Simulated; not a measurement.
# Na5SeCoO2, PBE0: a self-consistent calculation at fixed positions

Program: an electronic-structure code (development build), plane waves with its own PAW datasets. The cell is a known structure type with other elements put in, at an estimated volume. It was generated, and needn't be a real material.

## Input

Lengths are in Å, energies in eV and positions fractional. Keys for the starting density, mixing and convergence are left out.

```yaml
crystal:
  lattice:
    - [4.606421, 0.0, 0.0]
    - [0.0, 4.606421, 0.0]
    - [0.0, 0.0, 8.070779]
  atoms:
    - { symbol: Na, position: [0.0, 0.0, 0.5] }
    - { symbol: Se, position: [0.5, 0.5, 0.5] }
    - { symbol: Na, position: [0.0, 0.5, 0.2558] }
    - { symbol: Na, position: [0.5, 0.0, 0.2558] }
    - { symbol: Na, position: [0.0, 0.5, 0.7442] }
    - { symbol: Na, position: [0.5, 0.0, 0.7442] }
    - { symbol: Co, position: [0.0, 0.0, 0.0] }
    - { symbol: O, position: [0.0, 0.0, 0.2187] }
    - { symbol: O, position: [0.0, 0.0, 0.7813] }
kpoints:
  mp_grid: { grid: [3, 3, 1], shift: [0, 0, 0] }
magnetization:
  spin_polarized: false
scf:
  occupations: { method: fermi_dirac, width: 0.048 }
hamiltonian:
  pseudopotentials: { kind: paw }
  xc: pbe0
basis:
  ecutwfc: 420
```

## Result

The hybrid ran on the mesh above. Its free energy and density were then corrected to a 4×4×3 mesh, by adding the change that a PBE run showed between the two meshes.

- Free energy: -19165.5468 eV per cell, -2129.5052 eV per atom (its zero depends on the PAW datasets)
- Valence electrons: 90
- k-points at the start of the run: 3
- Spin: not polarised

Electrons near each atom are the smooth valence density's integral over a sphere (radii in Å: Na 1.40, Se 1.40, Co 1.39, O 0.95). The spheres may overlap, only waves up to 11 Å⁻¹ are summed, and the values aren't ionic charges.

| Atom | Electrons |
|---|---|
| Na 1 | 8.40 |
| Se 2 | 15.06 |
| Na 3 | 8.37 |
| Na 4 | 8.37 |
| Na 5 | 8.37 |
| Na 6 | 8.37 |
| Co 7 | 17.37 |
| O 8 | 5.71 |
| O 9 | 5.71 |

Long-wave Fourier components of the smooth valence density, as its integral over the cell times exp(-iG·r), in electrons:

| h k l | d, Å | Re | Im |
|---|---|---|---|
| 0 0 1 | 8.071 | -6.37 | 0.00 |
| 0 1 0 | 4.606 | 19.9 | 0.00 |
| 1 0 0 | 4.606 | 19.9 | 0.00 |
| 0 0 2 | 4.035 | -4.66 | 0.00 |
| 0 1 1 | 4.001 | 21.8 | 0.00 |
| 0 1 -1 | 4.001 | 21.8 | 0.00 |
| 1 0 1 | 4.001 | 21.8 | 0.00 |
| 1 0 -1 | 4.001 | 21.8 | 0.00 |
| 1 1 0 | 3.257 | 13.5 | 0.00 |
| 1 -1 0 | 3.257 | 13.5 | 0.00 |
| 0 1 2 | 3.035 | -0.22 | 0.00 |
| 0 1 -2 | 3.035 | -0.22 | 0.00 |
| 1 0 2 | 3.035 | -0.22 | 0.00 |
| 1 0 -2 | 3.035 | -0.22 | 0.00 |

This state isn't known to be the ground state.
